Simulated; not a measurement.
# Eu2Ge2K2Se8, a composed functional: a self-consistent calculation at fixed positions

Program: an electronic-structure code (development build), plane waves with its own PAW datasets. The cell is a known structure type with other elements put in, then strained and with its atoms displaced. It was generated, and needn't be a real material.

## Input

Lengths are in Å, energies in eV and positions fractional. Keys for the starting density, mixing and convergence are left out.

```yaml
crystal:
  lattice:
    - [6.678643, 0.02785, 0.012732]
    - [0.028444, 6.72848, 0.008516]
    - [-2.682009, -0.00076, 8.471143]
  atoms:
    - { symbol: Eu, position: [0.270406, 0.963026, 0.944579] }
    - { symbol: Eu, position: [0.734715, 0.466093, 0.052955] }
    - { symbol: Ge, position: [0.722246, 0.004165, 0.810658] }
    - { symbol: Ge, position: [0.273633, 0.50597, 0.17837] }
    - { symbol: K, position: [0.231626, 0.985041, 0.431925] }
    - { symbol: K, position: [0.761156, 0.481188, 0.562858] }
    - { symbol: Se, position: [0.476472, 0.234882, 0.77641] }
    - { symbol: Se, position: [0.529998, 0.749539, 0.224969] }
    - { symbol: Se, position: [0.483493, 0.224204, 0.206998] }
    - { symbol: Se, position: [0.52083, 0.731891, 0.796676] }
    - { symbol: Se, position: [0.914965, 0.996744, 0.653522] }
    - { symbol: Se, position: [0.084049, 0.501037, 0.342727] }
    - { symbol: Se, position: [0.070956, 0.546627, 0.923501] }
    - { symbol: Se, position: [0.929174, 0.06772, 0.074199] }
kpoints:
  mp_grid: { grid: [3, 3, 2], shift: [0.0, 0.5, 0.0] }
magnetization:
  spin_polarized: false
scf:
  occupations: { method: cold, width: 0.0945 }
hamiltonian:
  pseudopotentials: { kind: paw }
  xc: { exchange: r2scan, correlation: pbe }
basis:
  ecutwfc: 500
```

## Result

- Free energy: -73072.9626 eV per cell, -5219.4973 eV per atom (its zero depends on the PAW datasets)
- Energy extrapolated to zero smearing: -73072.9626 eV per cell
- Valence electrons: 208
- k-points at the start of the run: 10
- Spin: not polarised

Electrons near each atom are the smooth valence density's integral over a sphere (radii in Å: Eu 1.40, Ge 1.40, K 1.40, Se 1.40). The spheres may overlap, only waves up to 11 Å⁻¹ are summed, and the values aren't ionic charges.

| Atom | Electrons |
|---|---|
| Eu 1 | 14.60 |
| Eu 2 | 14.61 |
| Ge 3 | 13.60 |
| Ge 4 | 13.47 |
| K 5 | 7.81 |
| K 6 | 7.80 |
| Se 7 | 15.29 |
| Se 8 | 15.19 |
| Se 9 | 15.21 |
| Se 10 | 15.27 |
| Se 11 | 15.28 |
| Se 12 | 15.24 |
| Se 13 | 15.24 |
| Se 14 | 15.19 |

Long-wave Fourier components of the smooth valence density, as its integral over the cell times exp(-iG·r), in electrons:

| h k l | d, Å | Re | Im |
|---|---|---|---|
| 0 0 1 | 8.476 | 48.1 | 0.20 |
| 0 1 0 | 6.728 | 1.35 | -1.04 |
| 1 0 0 | 6.371 | -12.1 | 1.08 |
| 1 0 -1 | 6.036 | 14.7 | -0.06 |
| 0 1 1 | 5.276 | -5.59 | 32.9 |
| 0 1 -1 | 5.263 | 3.20 | -35.1 |
| 1 1 0 | 4.646 | 1.24 | 7.36 |
| 1 -1 0 | 4.606 | -6.92 | 10.0 |
| 1 1 -1 | 4.508 | 9.54 | -8.05 |
| 1 0 1 | 4.487 | -30.4 | -1.25 |
| 1 -1 -1 | 4.479 | -12.0 | -4.70 |
| 0 0 2 | 4.238 | -28.8 | 0.24 |
| 1 0 -2 | 4.149 | 23.3 | -0.09 |
| 1 1 1 | 3.746 | -0.21 | 4.21 |

This state isn't known to be the ground state.
